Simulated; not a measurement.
# PCo2B2, PBE: a self-consistent calculation at fixed positions

Program: an electronic-structure code (development build), plane waves with its own PAW datasets. The cell is a known structure type with other elements put in, at an estimated volume. It was generated, and needn't be a real material.

## Input

Lengths are in Å, energies in eV and positions fractional. Keys for the starting density, mixing and convergence are left out.

```yaml
crystal:
  lattice:
    - [0.0, 3.36383, 0.0]
    - [3.36383, 0.0, 0.0]
    - [1.681915, 1.681915, -4.651032]
  atoms:
    - { symbol: P, position: [0.0, 0.0, 0.0] }
    - { symbol: Co, position: [0.75, 0.25, 0.5] }
    - { symbol: Co, position: [0.25, 0.75, 0.5] }
    - { symbol: B, position: [0.375, 0.375, 0.25] }
    - { symbol: B, position: [0.625, 0.625, 0.75] }
kpoints:
  mp_grid: { grid: [6, 6, 4], shift: [0.5, 0.5, 0.5] }
magnetization:
  spin_polarized: false
scf:
  occupations: { method: fermi_dirac }
  lower_state_search: "off"
hamiltonian:
  pseudopotentials: { kind: paw }
  xc: pbe
basis:
  ecutwfc: 420
```

## Result

- Free energy: -11317.4787 eV per cell, -2263.4957 eV per atom (its zero depends on the PAW datasets)
- Energy extrapolated to zero smearing: -11317.4171 eV per cell
- Valence electrons: 45
- k-points at the start of the run: 42
- Spin: not polarised

Electrons near each atom are the smooth valence density's integral over a sphere (radii in Å: P 1.39, Co 1.39, B 1.15). The spheres may overlap, only waves up to 11 Å⁻¹ are summed, and the values aren't ionic charges.

| Atom | Electrons |
|---|---|
| P 1 | 4.06 |
| Co 2 | 17.50 |
| Co 3 | 17.50 |
| B 4 | 2.88 |
| B 5 | 2.88 |

Long-wave Fourier components of the smooth valence density, as its integral over the cell times exp(-iG·r), in electrons:

| h k l | d, Å | Re | Im |
|---|---|---|---|
| 0 0 1 | 4.651 | -26.6 | 0.00 |
| 0 1 0 | 3.163 | -0.18 | 0.00 |
| 0 1 1 | 3.163 | -0.18 | 0.00 |
| 1 0 0 | 3.163 | -0.18 | 0.00 |
| 1 0 1 | 3.163 | -0.18 | 0.00 |
| 1 1 1 | 2.379 | -19.5 | 0.00 |
| 1 -1 0 | 2.379 | -19.5 | 0.00 |
| 0 0 2 | 2.325 | 20.7 | 0.00 |
| 0 1 2 | 2.280 | 1.83 | 0.00 |
| 0 1 -1 | 2.280 | 1.83 | 0.00 |
| 1 0 2 | 2.280 | 1.83 | 0.00 |
| 1 0 -1 | 2.280 | 1.83 | 0.00 |
| 1 1 0 | 2.118 | 20.4 | 0.00 |
| 1 1 2 | 2.118 | 20.4 | 0.00 |

This state isn't known to be the ground state.
